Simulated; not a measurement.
# Zn2Co4O8, PBE +U: a self-consistent calculation at fixed positions

Program: an electronic-structure code (development build), plane waves with its own PAW datasets. The cell is a known structure type with other elements put in, at an estimated volume. It was generated, and needn't be a real material.

## Input

Lengths are in Å, energies in eV and positions fractional. Keys for the starting density, mixing and convergence are left out.

```yaml
crystal:
  lattice:
    - [0.0, 3.90757361, 3.90757361]
    - [3.90757361, 0.0, 3.90757361]
    - [3.90757361, 3.90757361, 0.0]
  atoms:
    - { symbol: Zn, position: [0.125, 0.125, 0.125] }
    - { symbol: Zn, position: [0.875, 0.875, 0.875] }
    - { symbol: Co, position: [0.5, 0.5, 0.5] }
    - { symbol: Co, position: [0.0, 0.5, 0.5] }
    - { symbol: Co, position: [0.5, 0.5, 0.0] }
    - { symbol: Co, position: [0.5, 0.0, 0.5] }
    - { symbol: O, position: [0.26446, 0.26446, 0.26446] }
    - { symbol: O, position: [0.29338, 0.73554, 0.73554] }
    - { symbol: O, position: [0.26446, 0.26446, 0.70662] }
    - { symbol: O, position: [0.73554, 0.29338, 0.73554] }
    - { symbol: O, position: [0.70662, 0.26446, 0.26446] }
    - { symbol: O, position: [0.73554, 0.73554, 0.73554] }
    - { symbol: O, position: [0.26446, 0.70662, 0.26446] }
    - { symbol: O, position: [0.73554, 0.73554, 0.29338] }
kpoints:
  mp_grid: { grid: [4, 4, 4], shift: [0.0, 0.0, 0.0] }
magnetization:
  spin_polarized: true
scf:
  occupations: { method: fermi_dirac }
hamiltonian:
  pseudopotentials: { kind: paw }
  xc: pbe
  hubbard:
    projectors: all-electron-ortho-atomic
    sites: [{ species: Co, l: d, u_eff: 6.35 }]
basis:
  ecutwfc: 420
```

## Result

- Free energy: -31665.1709 eV per cell, -2261.7979 eV per atom (its zero depends on the PAW datasets)
- Energy extrapolated to zero smearing: -31665.1709 eV per cell
- Valence electrons: 140
- k-points at the start of the run: 8
- Spin: collinear, with every site's spin moment under 0.01 μB

Electrons near each atom are the smooth valence density's integral over a sphere (radii in Å: Zn 1.40, Co 1.39, O 0.95). The spheres may overlap, only waves up to 11 Å⁻¹ are summed, and the values aren't ionic charges.

| Atom | Electrons |
|---|---|
| Zn 1 | 12.41 |
| Zn 2 | 12.41 |
| Co 3 | 18.72 |
| Co 4 | 18.72 |
| Co 5 | 18.72 |
| Co 6 | 18.72 |
| O 7 | 5.86 |
| O 8 | 5.86 |
| O 9 | 5.86 |
| O 10 | 5.86 |
| O 11 | 5.86 |
| O 12 | 5.86 |
| O 13 | 5.86 |
| O 14 | 5.86 |

Long-wave Fourier components of the smooth valence density, as its integral over the cell times exp(-iG·r), in electrons:

| h k l | d, Å | Re | Im |
|---|---|---|---|
| 0 0 1 | 4.512 | -20.7 | 0.00 |
| 0 1 0 | 4.512 | -20.7 | 0.00 |
| 1 0 0 | 4.512 | -20.7 | 0.00 |
| 1 1 1 | 4.512 | 20.7 | 0.00 |
| 0 1 -1 | 2.763 | 17.1 | 0.00 |
| 1 0 -1 | 2.763 | 17.1 | 0.00 |
| 1 1 2 | 2.763 | -17.1 | 0.00 |
| 1 2 1 | 2.763 | -17.1 | 0.00 |
| 1 -1 0 | 2.763 | 17.1 | 0.00 |
| 2 1 1 | 2.763 | -17.1 | 0.00 |
| 0 1 2 | 2.356 | -30.7 | 0.00 |
| 0 2 1 | 2.356 | -30.7 | 0.00 |
| 1 0 2 | 2.356 | -30.7 | 0.00 |
| 1 1 -1 | 2.356 | 30.7 | 0.00 |

This state isn't known to be the ground state.
